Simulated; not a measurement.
# Al2S8P2, PBE: a self-consistent calculation at fixed positions

Program: an electronic-structure code (development build), plane waves with its own PAW datasets. The cell is strained, with displaced atoms. It was generated, and needn't be a real material.

## Input

Lengths are in Å, energies in eV and positions fractional. Keys for the starting density, mixing and convergence are left out.

```yaml
crystal:
  lattice:
    - [5.528572, -0.136967, -0.111516]
    - [-0.138431, 5.757501, -0.127216]
    - [-0.179897, -0.203051, 9.079678]
  atoms:
    - { symbol: Al, position: [0.504701, 0.988586, 0.499725] }
    - { symbol: S, position: [0.199956, 0.250696, 0.125376] }
    - { symbol: S, position: [0.799703, 0.74257, 0.129664] }
    - { symbol: S, position: [0.200258, 0.714968, 0.876085] }
    - { symbol: S, position: [0.807343, 0.256487, 0.874705] }
    - { symbol: Al, position: [0.000107, 0.991912, 0.989169] }
    - { symbol: S, position: [0.740706, 0.79411, 0.621486] }
    - { symbol: S, position: [0.277101, 0.188271, 0.624925] }
    - { symbol: S, position: [0.737367, 0.198742, 0.374473] }
    - { symbol: S, position: [0.256006, 0.809357, 0.369198] }
    - { symbol: P, position: [0.980989, 0.511951, 0.99745] }
    - { symbol: P, position: [0.013167, 0.001933, 0.504685] }
kpoints:
  mp_grid: { grid: [3, 3, 2], shift: [0.0, 0.5, 0.0] }
magnetization:
  spin_polarized: false
scf:
  occupations: { method: fermi_dirac, width: 0.0111 }
  lower_state_search: "off"
hamiltonian:
  pseudopotentials: { kind: paw }
  xc: pbe
basis:
  ecutwfc: 420
```

## Result

- Free energy: -9807.0749 eV per cell, -817.2562 eV per atom (its zero depends on the PAW datasets)
- Energy extrapolated to zero smearing: -9807.0749 eV per cell
- Valence electrons: 64
- k-points at the start of the run: 10
- Spin: not polarised

Electrons near each atom are the smooth valence density's integral over a sphere (radii in Å: Al 1.40, S 1.32, P 1.39). The spheres may overlap, only waves up to 11 Å⁻¹ are summed, and the values aren't ionic charges.

| Atom | Electrons |
|---|---|
| Al 1 | 3.60 |
| S 2 | 5.37 |
| S 3 | 5.45 |
| S 4 | 5.51 |
| S 5 | 5.61 |
| Al 6 | 2.84 |
| S 7 | 5.44 |
| S 8 | 5.59 |
| S 9 | 5.36 |
| S 10 | 5.52 |
| P 11 | 5.42 |
| P 12 | 5.05 |

Long-wave Fourier components of the smooth valence density, as the integral over the cell of the density times exp(-iG·r), in electrons:

| h k l | d, Å | Re | Im |
|---|---|---|---|
| 0 0 1 | 9.067 | -0.03 | -0.08 |
| 0 1 0 | 5.748 | 8.54 | 0.30 |
| 1 0 0 | 5.520 | 11.4 | 0.10 |
| 0 1 -1 | 4.959 | -11.8 | 0.69 |
| 1 0 -1 | 4.805 | 7.99 | 0.17 |
| 0 1 1 | 4.757 | -11.2 | -0.66 |
| 1 0 1 | 4.630 | 7.66 | 0.19 |
| 0 0 2 | 4.534 | 8.67 | 0.09 |
| 1 -1 0 | 4.085 | -0.76 | -1.07 |
| 1 1 0 | 3.885 | -1.05 | -0.13 |
| 1 -1 1 | 3.727 | -3.05 | 0.45 |
| 1 -1 -1 | 3.722 | -2.33 | 0.98 |
| 1 1 -1 | 3.652 | -2.03 | 0.51 |
| 0 1 -2 | 3.642 | 1.53 | 0.85 |

This state isn't known to be the ground state.
